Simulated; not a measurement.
# Bi4GaCu, a composed functional: a self-consistent calculation at fixed positions

Program: an electronic-structure code (development build), plane waves with its own PAW datasets. The cell is a known structure type with other elements put in, then strained and with its atoms displaced. It was generated, and needn't be a real material.

## Input

Lengths are in Å, energies in eV and positions fractional. Keys for the starting density, mixing and convergence are left out.

```yaml
crystal:
  lattice:
    - [0.012343, 5.682764, -0.004781]
    - [5.703633, 0.012343, -0.006834]
    - [2.864405, 2.852042, -5.314224]
  atoms:
    - { symbol: Bi, position: [0.648435, 0.602823, 0.288054] }
    - { symbol: Bi, position: [0.293993, 0.934297, 0.758457] }
    - { symbol: Bi, position: [0.096322, 0.191794, 0.231965] }
    - { symbol: Bi, position: [0.792391, 0.312473, 0.781837] }
    - { symbol: Ga, position: [0.763193, 0.266159, 0.476376] }
    - { symbol: Cu, position: [0.489391, 0.493673, 0.004002] }
kpoints:
  mp_grid: { grid: [4, 4, 4], shift: [0.0, 0.0, 0.5] }
magnetization:
  spin_polarized: false
scf:
  occupations: { method: fermi_dirac }
  lower_state_search: "off"
hamiltonian:
  pseudopotentials: { kind: paw }
  xc: { exchange: r2scan, correlation: pbe }
basis:
  ecutwfc: 500
```

## Result

- Free energy: -60046.8036 eV per cell, -10007.8006 eV per atom (its zero depends on the PAW datasets)
- Energy extrapolated to zero smearing: -60046.7478 eV per cell
- Valence electrons: 92
- k-points at the start of the run: 32
- Spin: not polarised

Electrons near each atom are the smooth valence density's integral over a sphere (radii in Å: Bi 1.40, Ga 1.40, Cu 1.40). The spheres may overlap, only waves up to 11 Å⁻¹ are summed, and the values aren't ionic charges.

| Atom | Electrons |
|---|---|
| Bi 1 | 13.17 |
| Bi 2 | 12.76 |
| Bi 3 | 13.27 |
| Bi 4 | 13.07 |
| Ga 5 | 13.83 |
| Cu 6 | 18.94 |

Long-wave Fourier components of the smooth valence density, as its integral over the cell times exp(-iG·r), in electrons:

| h k l | d, Å | Re | Im |
|---|---|---|---|
| 0 0 1 | 5.308 | 7.59 | -2.00 |
| 0 1 1 | 5.029 | -13.4 | 17.3 |
| 0 1 0 | 5.019 | -17.1 | -21.7 |
| 1 0 1 | 5.014 | -10.6 | -16.1 |
| 1 0 0 | 5.007 | -13.6 | 12.7 |
| 1 1 1 | 4.034 | 3.63 | 13.0 |
| 1 -1 0 | 4.017 | 7.44 | -5.97 |
| 1 1 2 | 3.216 | 24.1 | 33.6 |
| 1 1 0 | 3.208 | 30.0 | -30.3 |
| 1 -1 -1 | 3.204 | 11.4 | 28.3 |
| 1 -1 1 | 3.202 | 31.2 | -26.1 |
| 0 1 2 | 3.010 | -15.7 | -6.30 |
| 1 0 2 | 3.006 | -24.6 | 4.94 |
| 0 1 -1 | 3.004 | -12.0 | -2.92 |

This state isn't known to be the ground state.
